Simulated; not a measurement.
# CeIn5Co, a composed functional +U: a self-consistent calculation at fixed positions

Program: an electronic-structure code (development build), plane waves with its own PAW datasets. The cell is strained, with displaced atoms. It was generated, and needn't be a real material.

## Input

Lengths are in Å, energies in eV and positions fractional. Keys for the starting density, mixing and convergence are left out.

```yaml
crystal:
  lattice:
    - [4.599422, -0.018227, -0.147618]
    - [-0.018227, 4.530381, 0.00734]
    - [-0.241913, 0.012029, 7.426243]
  atoms:
    - { symbol: Ce, position: [0.983271, 0.010447, 0.979718] }
    - { symbol: In, position: [0.00959, 0.477514, 0.328806] }
    - { symbol: In, position: [0.501277, 0.99868, 0.314322] }
    - { symbol: In, position: [0.989225, 0.466097, 0.691615] }
    - { symbol: In, position: [0.505387, 0.000729, 0.700963] }
    - { symbol: Co, position: [0.009229, 0.992331, 0.4935] }
    - { symbol: In, position: [0.492792, 0.474746, 0.004019] }
kpoints:
  mp_grid: { grid: [4, 4, 3], shift: [0.5, 0.5, 0.0] }
magnetization:
  spin_polarized: false
scf:
  occupations: { method: fermi_dirac }
hamiltonian:
  pseudopotentials: { kind: paw }
  xc: { exchange: { pbe: 0.14, b88: 0.86 }, correlation: pbe }
  hubbard:
    projectors: all-electron-ortho-atomic
    sites: [{ species: In, l: d, u_eff: 4.33 }]
basis:
  ecutwfc: 420
```

## Result

- Free energy: -39803.7432 eV per cell, -5686.2490 eV per atom (its zero depends on the PAW datasets)
- Energy extrapolated to zero smearing: -39803.6231 eV per cell
- Valence electrons: 94
- k-points at the start of the run: 24
- Spin: not polarised

Electrons near each atom are the smooth valence density's integral over a sphere (radii in Å: Ce 1.40, In 1.40, Co 1.39). The spheres may overlap, only waves up to 11 Å⁻¹ are summed, and the values aren't ionic charges.

| Atom | Electrons |
|---|---|
| Ce 1 | 9.47 |
| In 2 | 11.63 |
| In 3 | 11.57 |
| In 4 | 11.64 |
| In 5 | 11.61 |
| Co 6 | 16.75 |
| In 7 | 11.55 |

Eigenvalues of the Hubbard occupation matrices (for one spin):

- In 2 4d: 1.00 1.00 1.00 1.00 1.00
- In 3 4d: 1.00 1.00 1.00 1.00 1.00
- In 4 4d: 1.00 1.00 1.00 1.00 1.00
- In 5 4d: 1.00 1.00 1.00 1.00 1.00
- In 7 4d: 1.00 1.00 1.00 1.00 1.00

Long-wave Fourier components of the smooth valence density, as its integral over the cell times exp(-iG·r), in electrons:

| h k l | d, Å | Re | Im |
|---|---|---|---|
| 0 0 1 | 7.415 | -12.3 | 1.36 |
| 1 0 0 | 4.592 | 12.6 | 0.00 |
| 0 1 0 | 4.530 | 13.0 | -4.84 |
| 1 0 -1 | 4.022 | -16.8 | 0.34 |
| 0 1 1 | 3.871 | -14.8 | -0.87 |
| 0 1 -1 | 3.861 | -16.4 | -1.71 |
| 1 0 1 | 3.796 | -19.5 | 1.67 |
| 0 0 2 | 3.707 | 3.92 | 5.08 |
| 1 -1 0 | 3.238 | -5.96 | 1.76 |
| 1 1 0 | 3.212 | -5.80 | -0.89 |
| 1 -1 -1 | 3.020 | 10.9 | 0.89 |
| 1 1 -1 | 2.995 | 9.49 | 3.31 |
| 1 0 -2 | 2.980 | 10.2 | -3.74 |
| 1 -1 1 | 2.917 | 10.3 | -0.83 |

This state isn't known to be the ground state.
